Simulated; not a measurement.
# In3Li3Er3, r2SCAN +U: a self-consistent calculation at fixed positions

Program: an electronic-structure code (development build), plane waves with its own PAW datasets. The cell is a known structure type with other elements put in, then strained and with its atoms displaced. It was generated, and needn't be a real material.

## Input

Lengths are in Å, energies in eV and positions fractional. Keys for the starting density, mixing and convergence are left out.

```yaml
crystal:
  lattice:
    - [7.382789, -0.027354, -0.045495]
    - [-3.715084, 6.436011, 0.029029]
    - [-0.022807, 0.003636, 3.694886]
  atoms:
    - { symbol: In, position: [0.247489, 0.986116, 0.019088] }
    - { symbol: In, position: [0.746026, 0.785153, 0.019466] }
    - { symbol: In, position: [0.9966, 0.257968, 0.954648] }
    - { symbol: Li, position: [0.977542, 0.993779, 0.519234] }
    - { symbol: Er, position: [0.581091, 0.004587, 0.49581], spin: 3.0 }
    - { symbol: Er, position: [0.399206, 0.3845, 0.526634], spin: 3.0 }
    - { symbol: Er, position: [0.985562, 0.606293, 0.509875], spin: 3.0 }
    - { symbol: Li, position: [0.318214, 0.645735, 0.031542] }
    - { symbol: Li, position: [0.663998, 0.329472, 0.003968] }
kpoints:
  mp_grid: { grid: [3, 3, 5], shift: [0.5, 0.0, 0.0] }
magnetization:
  spin_polarized: true
scf:
  occupations: { method: fermi_dirac }
hamiltonian:
  pseudopotentials: { kind: paw }
  xc: r2scan
  hubbard:
    projectors: all-electron-ortho-atomic
    sites: [{ species: Er, l: f, u: 4.49, j: 0.89 }]
basis:
  ecutwfc: 500
```

## Result

- Free energy: -53754.9983 eV per cell, -5972.7776 eV per atom (its zero depends on the PAW datasets)
- Energy extrapolated to zero smearing: -53754.9404 eV per cell
- Valence electrons: 114
- k-points at the start of the run: 23
- Spin: collinear
- Total spin moment of the cell: about 11.0 μB

Electrons near each atom are the smooth valence density's integral over a sphere (radii in Å: In 1.40, Li 1.40, Er 1.40). The spheres may overlap, only waves up to 11 Å⁻¹ are summed, and the values aren't ionic charges. The spin moments are the program's own, from other spheres that don't overlap.

| Atom | Electrons | Spin moment, μB |
|---|---|---|
| In 1 | 11.71 | -0.01 |
| In 2 | 11.69 | -0.01 |
| In 3 | 11.68 | 0.00 |
| Li 4 | 3.33 | 0.01 |
| Er 5 | 19.87 | 3.18 |
| Er 6 | 19.81 | 3.21 |
| Er 7 | 19.83 | 3.22 |
| Li 8 | 3.04 | 0.08 |
| Li 9 | 3.07 | 0.11 |

Long-wave Fourier components of the smooth valence density, as its integral over the cell times exp(-iG·r), in electrons:

| h k l | d, Å | Re | Im |
|---|---|---|---|
| 0 1 0 | 6.422 | 2.56 | -0.82 |
| 1 -1 0 | 6.421 | -2.67 | -3.14 |
| 1 0 0 | 6.380 | -2.00 | 0.21 |
| 1 -2 0 | 3.716 | -23.3 | 16.7 |
| 0 0 1 | 3.695 | -19.8 | 3.43 |
| 1 1 0 | 3.692 | -25.9 | 17.8 |
| 2 -1 0 | 3.691 | -21.6 | -15.3 |
| 1 -1 -1 | 3.219 | 13.9 | 4.66 |
| 0 2 0 | 3.211 | 13.1 | 5.04 |
| 1 0 -1 | 3.211 | 12.7 | -2.11 |
| 2 -2 0 | 3.210 | 15.0 | 4.22 |
| 0 1 1 | 3.205 | 17.6 | -2.28 |
| 0 1 -1 | 3.200 | 8.29 | 5.25 |
| 2 0 0 | 3.190 | 18.5 | 4.20 |

This state isn't known to be the ground state. An open f shell has many self-consistent states, and a run often ends in a higher one.
